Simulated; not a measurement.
# CoO, PBE: a self-consistent calculation at fixed positions

Program: an electronic-structure code (development build), plane waves with its own PAW datasets. The cell is a known structure type with other elements put in, at an estimated volume. It was generated, and needn't be a real material.

## Input

Lengths are in Å, energies in eV and positions fractional. Keys for the starting density, mixing and convergence are left out.

```yaml
crystal:
  lattice:
    - [0.0, 2.26172338, 2.26172338]
    - [2.26172338, 0.0, 2.26172338]
    - [2.26172338, 2.26172338, 0.0]
  atoms:
    - { symbol: Co, position: [0.0, 0.0, 0.0], spin: 3.0 }
    - { symbol: O, position: [0.25, 0.25, 0.25] }
kpoints:
  mp_grid: { grid: [7, 7, 7], shift: [0.0, 0.0, 0.0] }
magnetization:
  spin_polarized: true
scf:
  occupations: { method: fermi_dirac }
hamiltonian:
  pseudopotentials: { kind: paw }
  xc: pbe
basis:
  ecutwfc: 420
```

## Result

- Free energy: -5692.4624 eV per cell, -2846.2312 eV per atom (its zero depends on the PAW datasets)
- Energy extrapolated to zero smearing: -5692.4274 eV per cell
- Valence electrons: 23
- k-points at the start of the run: 20
- Spin: collinear
- Total spin moment of the cell: about 2.8 μB

Electrons near each atom are the smooth valence density's integral over a sphere (radii in Å: Co 1.39, O 0.95). The spheres may overlap, only waves up to 11 Å⁻¹ are summed, and the values aren't ionic charges. The spin moments are the program's own, from other spheres that don't overlap.

| Atom | Electrons | Spin moment, μB |
|---|---|---|
| Co 1 | 16.90 | 2.25 |
| O 2 | 5.71 | 0.30 |

Long-wave Fourier components of the smooth valence density, as its integral over the cell times exp(-iG·r), in electrons:

| h k l | d, Å | Re | Im |
|---|---|---|---|
| 0 0 1 | 2.612 | 11.6 | -4.04 |
| 0 1 0 | 2.612 | 11.6 | -4.04 |
| 1 0 0 | 2.612 | 11.6 | -4.04 |
| 1 1 1 | 2.612 | 11.6 | 4.04 |
| 0 1 1 | 2.262 | 7.09 | 0.00 |
| 1 0 1 | 2.262 | 7.09 | 0.00 |
| 1 1 0 | 2.262 | 7.09 | 0.00 |
| 0 1 -1 | 1.599 | 9.74 | 0.00 |
| 1 0 -1 | 1.599 | 9.74 | 0.00 |
| 1 1 2 | 1.599 | 9.74 | 0.00 |
| 1 -1 0 | 1.599 | 9.74 | 0.00 |
| 1 2 1 | 1.599 | 9.74 | 0.00 |
| 2 1 1 | 1.599 | 9.74 | 0.00 |
| 1 1 -1 | 1.364 | 6.27 | -1.39 |

This state isn't known to be the ground state.
